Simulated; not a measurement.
# F6AuO2, HSE06: a self-consistent calculation at fixed positions

Program: an electronic-structure code (development build), plane waves with its own PAW datasets. The cell matches entry 1510147 of the Crystallography Open Database, at 0.972 times its volume per atom.

## Input

Lengths are in Å, energies in eV and positions fractional. Keys for the starting density, mixing and convergence are left out.

```yaml
crystal:
  lattice:
    - [4.887246, 0.0, 0.0]
    - [-1.032324, 4.817411, 0.0]
    - [-0.054796, -1.007438, 4.85586]
  atoms:
    - { symbol: F, position: [0.306, 0.951, 0.202] }
    - { symbol: F, position: [0.694, 0.049, 0.798] }
    - { symbol: Au, position: [0.0, 0.0, 0.0] }
    - { symbol: F, position: [0.227, 0.318, 0.909] }
    - { symbol: F, position: [0.773, 0.682, 0.091] }
    - { symbol: O, position: [0.459, 0.569, 0.448] }
    - { symbol: O, position: [0.541, 0.431, 0.552] }
    - { symbol: F, position: [0.083, 0.764, 0.679] }
    - { symbol: F, position: [0.917, 0.236, 0.321] }
kpoints:
  mp_grid: { grid: [2, 2, 2], shift: [0, 0, 0] }
magnetization:
  spin_polarized: false
scf:
  occupations: { method: methfessel_paxton, width: 0.0249 }
hamiltonian:
  pseudopotentials: { kind: paw }
  xc: hse06
basis:
  ecutwfc: 420
```

## Result

The hybrid ran on the mesh above. Its free energy and density were then corrected to a 4×4×4 mesh, by adding the change that a PBE run showed between the two meshes.

- Free energy: -19116.8827 eV per cell, -2124.0981 eV per atom (its zero depends on the PAW datasets)
- Valence electrons: 73
- k-points at the start of the run: 8
- Spin: not polarised

Electrons near each atom are the smooth valence density's integral over a sphere (radii in Å: F 0.96, Au 1.40, O 0.95). The spheres may overlap, only waves up to 11 Å⁻¹ are summed, and the values aren't ionic charges.

| Atom | Electrons |
|---|---|
| F 1 | 6.73 |
| F 2 | 6.73 |
| Au 3 | 19.10 |
| F 4 | 6.74 |
| F 5 | 6.74 |
| O 6 | 6.26 |
| O 7 | 6.26 |
| F 8 | 6.72 |
| F 9 | 6.72 |

Long-wave Fourier components of the smooth valence density, as its integral over the cell times exp(-iG·r), in electrons:

| h k l | d, Å | Re | Im |
|---|---|---|---|
| 0 0 1 | 4.856 | 14.6 | 0.00 |
| 1 0 0 | 4.772 | 13.8 | 0.00 |
| 0 1 0 | 4.717 | 13.9 | 0.00 |
| 0 1 -1 | 3.790 | 20.0 | 0.00 |
| 1 -1 0 | 3.788 | 17.9 | 0.00 |
| 1 0 -1 | 3.500 | 16.3 | 0.00 |
| 1 0 1 | 3.314 | 16.1 | 0.00 |
| 1 -1 1 | 3.177 | 12.8 | 0.00 |
| 0 1 1 | 3.085 | 17.3 | 0.00 |
| 1 1 0 | 3.042 | 14.6 | 0.00 |
| 1 -1 -1 | 2.827 | 13.1 | 0.00 |
| 1 1 -1 | 2.795 | 11.9 | 0.00 |
| 0 0 2 | 2.428 | 4.83 | 0.00 |
| 1 1 1 | 2.405 | -25.1 | 0.00 |

This state isn't known to be the ground state.
